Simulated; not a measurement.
# La2C4N, PBE: a self-consistent calculation at fixed positions

Program: an electronic-structure code (development build), plane waves with its own PAW datasets. The cell is a crystal's, with a point defect. It was generated, and needn't be a real material.

## Input

Lengths are in Å, energies in eV and positions fractional. Keys for the starting density, mixing and convergence are left out.

```yaml
crystal:
  lattice:
    - [-2.015984, 2.056803, 3.402964]
    - [4.061118, -0.006468, 0.021321]
    - [2.003048, 6.087978, -3.361364]
  atoms:
    - { symbol: La, position: [0.986745, 0.00513, 0.983439] }
    - { symbol: La, position: [0.484455, 0.979753, 0.510778] }
    - { symbol: C, position: [0.092828, 0.412341, 0.295959] }
    - { symbol: C, position: [0.61154, 0.402696, 0.797445] }
    - { symbol: C, position: [0.414694, 0.637397, 0.194331] }
    - { symbol: C, position: [0.887087, 0.602352, 0.697863] }
    - { symbol: "N", position: [0.889664, 0.778198, 0.436493] }
kpoints:
  mp_grid: { grid: [5, 5, 3], shift: [0.0, 0.5, 0.5] }
magnetization:
  spin_polarized: false
scf:
  occupations: { method: fermi_dirac }
  lower_state_search: "off"
hamiltonian:
  pseudopotentials: { kind: paw }
  xc: pbe
basis:
  ecutwfc: 420
```

## Result

- Free energy: -13885.5882 eV per cell, -1983.6555 eV per atom (its zero depends on the PAW datasets)
- Energy extrapolated to zero smearing: -13885.5435 eV per cell
- Valence electrons: 43
- k-points at the start of the run: 38
- Spin: not polarised

Electrons near each atom are the smooth valence density's integral over a sphere (radii in Å: La 1.40, C 1.06, N 1.02). The spheres may overlap, only waves up to 11 Å⁻¹ are summed, and the values aren't ionic charges.

| Atom | Electrons |
|---|---|
| La 1 | 8.11 |
| La 2 | 8.26 |
| C 3 | 3.77 |
| C 4 | 4.21 |
| C 5 | 3.81 |
| C 6 | 4.24 |
| N 7 | 4.61 |

Long-wave Fourier components of the smooth valence density, as its integral over the cell times exp(-iG·r), in electrons:

| h k l | d, Å | Re | Im |
|---|---|---|---|
| 0 0 1 | 6.958 | -4.25 | -0.35 |
| 1 0 0 | 3.981 | 2.79 | 3.20 |
| 0 1 1 | 3.519 | 1.40 | -3.89 |
| 1 -1 0 | 3.511 | 2.17 | -1.94 |
| 1 0 1 | 3.510 | -0.39 | -2.37 |
| 0 1 0 | 3.504 | 2.31 | 4.89 |
| 0 0 2 | 3.479 | 3.83 | 2.75 |
| 1 -1 -1 | 3.471 | -0.62 | 3.07 |
| 1 0 -1 | 3.403 | 9.06 | -0.41 |
| 1 -1 1 | 2.880 | 13.3 | 2.29 |
| 0 1 2 | 2.871 | 14.6 | 2.86 |
| 0 1 -1 | 2.845 | -2.23 | -3.55 |
| 1 -1 -2 | 2.815 | 0.30 | -3.54 |
| 1 0 2 | 2.668 | -0.01 | 3.99 |

This state isn't known to be the ground state.
